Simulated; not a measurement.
# K4ZnAs2, PBE: a self-consistent calculation at fixed positions

Program: an electronic-structure code (development build), plane waves with its own PAW datasets. The cell is strained, with displaced atoms. It was generated, and needn't be a real material.

## Input

Lengths are in Å, energies in eV and positions fractional. Keys for the starting density, mixing and convergence are left out.

```yaml
crystal:
  lattice:
    - [5.587321, -0.068948, -0.078619]
    - [2.733553, 4.752023, -0.069108]
    - [2.651244, 1.50746, 8.559667]
  atoms:
    - { symbol: K, position: [0.787453, 0.797334, 0.631656] }
    - { symbol: K, position: [0.191942, 0.224899, 0.37505] }
    - { symbol: K, position: [0.607798, 0.613666, 0.144094] }
    - { symbol: K, position: [0.385061, 0.40433, 0.840417] }
    - { symbol: Zn, position: [0.011984, 0.981616, 0.995736] }
    - { symbol: As, position: [0.904791, 0.92021, 0.262654] }
    - { symbol: As, position: [0.085279, 0.081727, 0.73734] }
kpoints:
  mp_grid: { grid: [4, 4, 2], shift: [0.5, 0.5, 0.5] }
magnetization:
  spin_polarized: false
scf:
  occupations: { method: fermi_dirac }
  lower_state_search: "off"
hamiltonian:
  pseudopotentials: { kind: paw }
  xc: pbe
basis:
  ecutwfc: 420
```

## Result

- Free energy: -19185.3744 eV per cell, -2740.7678 eV per atom (its zero depends on the PAW datasets)
- Energy extrapolated to zero smearing: -19185.3742 eV per cell
- Valence electrons: 78
- k-points at the start of the run: 16
- Spin: not polarised

Electrons near each atom are the smooth valence density's integral over a sphere (radii in Å: K 1.40, Zn 1.40, As 1.40). The spheres may overlap, only waves up to 11 Å⁻¹ are summed, and the values aren't ionic charges.

| Atom | Electrons |
|---|---|
| K 1 | 7.87 |
| K 2 | 7.87 |
| K 3 | 7.84 |
| K 4 | 7.87 |
| Zn 5 | 11.49 |
| As 6 | 14.09 |
| As 7 | 14.16 |

Long-wave Fourier components of the smooth valence density, as its integral over the cell times exp(-iG·r), in electrons:

| h k l | d, Å | Re | Im |
|---|---|---|---|
| 0 0 1 | 8.606 | 7.21 | 0.97 |
| 1 0 0 | 4.808 | 25.5 | -0.08 |
| 0 1 0 | 4.716 | 24.8 | 1.44 |
| 1 1 1 | 4.666 | 25.6 | 1.01 |
| 1 0 1 | 4.535 | 11.0 | -0.54 |
| 1 1 0 | 4.521 | 13.3 | 0.65 |
| 0 1 1 | 4.468 | 9.53 | 2.38 |
| 0 0 2 | 4.303 | -19.6 | 0.13 |
| 1 0 -1 | 3.926 | -10.7 | -0.58 |
| 0 1 -1 | 3.868 | -8.52 | 1.78 |
| 1 1 2 | 3.781 | -10.3 | -0.54 |
| 1 1 -1 | 3.559 | 10.4 | -1.10 |
| 1 0 2 | 3.514 | 9.26 | 0.59 |
| 0 1 2 | 3.487 | 8.58 | 0.82 |

This state isn't known to be the ground state.
